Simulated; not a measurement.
# S4TeIn2, PBE: a self-consistent calculation at fixed positions

Program: an electronic-structure code (development build), plane waves with its own PAW datasets. The cell is a known structure type with other elements put in, at an estimated volume. It was generated, and needn't be a real material.

## Input

Lengths are in Å, energies in eV and positions fractional. Keys for the starting density, mixing and convergence are left out.

```yaml
crystal:
  lattice:
    - [0.0, 5.695323, 0.0]
    - [5.695323, 0.0, 0.0]
    - [2.847662, 2.847662, -5.829703]
  atoms:
    - { symbol: S, position: [0.367, 0.407, 0.726] }
    - { symbol: S, position: [0.593, 0.093, 0.274] }
    - { symbol: S, position: [0.907, 0.867, 0.726] }
    - { symbol: S, position: [0.133, 0.633, 0.274] }
    - { symbol: Te, position: [0.0, 0.0, 0.0] }
    - { symbol: In, position: [0.75, 0.25, 0.5] }
    - { symbol: In, position: [0.5, 0.5, 0.0] }
kpoints:
  mp_grid: { grid: [4, 4, 3], shift: [0.5, 0.5, 0.0] }
magnetization:
  spin_polarized: false
scf:
  occupations: { method: fermi_dirac }
  lower_state_search: "off"
hamiltonian:
  pseudopotentials: { kind: paw }
  xc: pbe
basis:
  ecutwfc: 420
```

## Result

- Free energy: -21783.8359 eV per cell, -3111.9766 eV per atom (its zero depends on the PAW datasets)
- Energy extrapolated to zero smearing: -21783.7361 eV per cell
- Valence electrons: 66
- k-points at the start of the run: 24
- Spin: not polarised

Electrons near each atom are the smooth valence density's integral over a sphere (radii in Å: S 1.32, Te 1.40, In 1.40). The spheres may overlap, only waves up to 11 Å⁻¹ are summed, and the values aren't ionic charges.

| Atom | Electrons |
|---|---|
| S 1 | 5.26 |
| S 2 | 5.26 |
| S 3 | 5.26 |
| S 4 | 5.26 |
| Te 5 | 14.01 |
| In 6 | 11.45 |
| In 7 | 11.42 |

Long-wave Fourier components of the smooth valence density, as its integral over the cell times exp(-iG·r), in electrons:

| h k l | d, Å | Re | Im |
|---|---|---|---|
| 0 0 1 | 5.830 | 10.5 | 0.00 |
| 0 1 0 | 5.117 | 2.45 | -8.58 |
| 0 1 1 | 5.117 | 2.45 | 8.58 |
| 1 0 0 | 5.117 | 2.45 | 8.58 |
| 1 0 1 | 5.117 | 2.45 | -8.58 |
| 1 -1 0 | 4.027 | 11.2 | 0.00 |
| 1 1 1 | 4.027 | 11.2 | 0.00 |
| 1 1 0 | 3.313 | 26.4 | 12.0 |
| 1 1 2 | 3.313 | 26.4 | -12.0 |
| 1 -1 1 | 3.313 | 26.4 | 12.0 |
| 1 -1 -1 | 3.313 | 26.4 | -12.0 |
| 0 1 -1 | 3.210 | 1.92 | 8.61 |
| 1 0 -1 | 3.210 | 1.92 | -8.61 |
| 0 1 2 | 3.210 | 1.92 | -8.61 |

This state isn't known to be the ground state.
